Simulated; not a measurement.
# PbF5Zn, r2SCAN: a self-consistent calculation at fixed positions

Program: an electronic-structure code (development build), plane waves with its own PAW datasets. The cell is a crystal's, with a point defect. It was generated, and needn't be a real material.

## Input

Lengths are in Å, energies in eV and positions fractional. Keys for the starting density, mixing and convergence are left out.

```yaml
crystal:
  lattice:
    - [2.607226, 4.531828, -0.006755]
    - [-2.528627, 4.486449, 0.021449]
    - [-0.051734, -2.998409, 4.660077]
  atoms:
    - { symbol: Pb, position: [0.44424, 0.443306, 0.458294] }
    - { symbol: F, position: [0.22108, 0.524824, 0.716618] }
    - { symbol: F, position: [0.928748, 0.244079, 0.747062] }
    - { symbol: F, position: [0.812351, 0.362756, 0.2475] }
    - { symbol: F, position: [0.15182, 0.717177, 0.22766] }
    - { symbol: F, position: [0.355986, 0.144652, 0.252409] }
    - { symbol: Zn, position: [0.03562, 0.964797, 0.003787] }
kpoints:
  mp_grid: { grid: [4, 4, 4], shift: [0.0, 0.0, 0.5] }
magnetization:
  spin_polarized: false
scf:
  occupations: { method: fermi_dirac }
  lower_state_search: "off"
hamiltonian:
  pseudopotentials: { kind: paw }
  xc: r2scan
total_charge: 1
basis:
  ecutwfc: 500
```

## Result

- Free energy: -19293.6178 eV per cell, -2756.2311 eV per atom (its zero depends on the PAW datasets)
- Energy extrapolated to zero smearing: -19293.6178 eV per cell
- Valence electrons: 60
- k-points at the start of the run: 32
- Spin: not polarised

Electrons near each atom are the smooth valence density's integral over a sphere (radii in Å: Pb 1.40, F 0.96, Zn 1.40). The spheres may overlap, only waves up to 11 Å⁻¹ are summed, and the values aren't ionic charges.

| Atom | Electrons |
|---|---|
| Pb 1 | 13.40 |
| F 2 | 6.69 |
| F 3 | 6.61 |
| F 4 | 6.65 |
| F 5 | 6.81 |
| F 6 | 7.16 |
| Zn 7 | 11.43 |

Long-wave Fourier components of the smooth valence density, as its integral over the cell times exp(-iG·r), in electrons:

| h k l | d, Å | Re | Im |
|---|---|---|---|
| 0 0 1 | 4.665 | -0.40 | -9.33 |
| 1 1 -1 | 4.287 | 3.33 | -6.52 |
| 1 0 0 | 4.271 | 9.41 | -13.0 |
| 0 1 0 | 4.236 | -7.19 | -10.2 |
| 1 0 -1 | 3.796 | 18.8 | -4.86 |
| 1 1 0 | 3.796 | 19.6 | 5.39 |
| 0 1 -1 | 3.724 | 16.8 | 7.93 |
| 0 1 1 | 2.760 | 15.6 | 2.48 |
| 1 1 -2 | 2.759 | 8.91 | 3.64 |
| 1 0 1 | 2.751 | 12.7 | 6.40 |
| 2 1 -1 | 2.614 | 6.10 | 6.96 |
| 1 2 -1 | 2.574 | -3.45 | 0.58 |
| 1 -1 0 | 2.567 | 1.53 | -2.55 |
| 1 0 -2 | 2.385 | -2.27 | 6.42 |

This state isn't known to be the ground state.
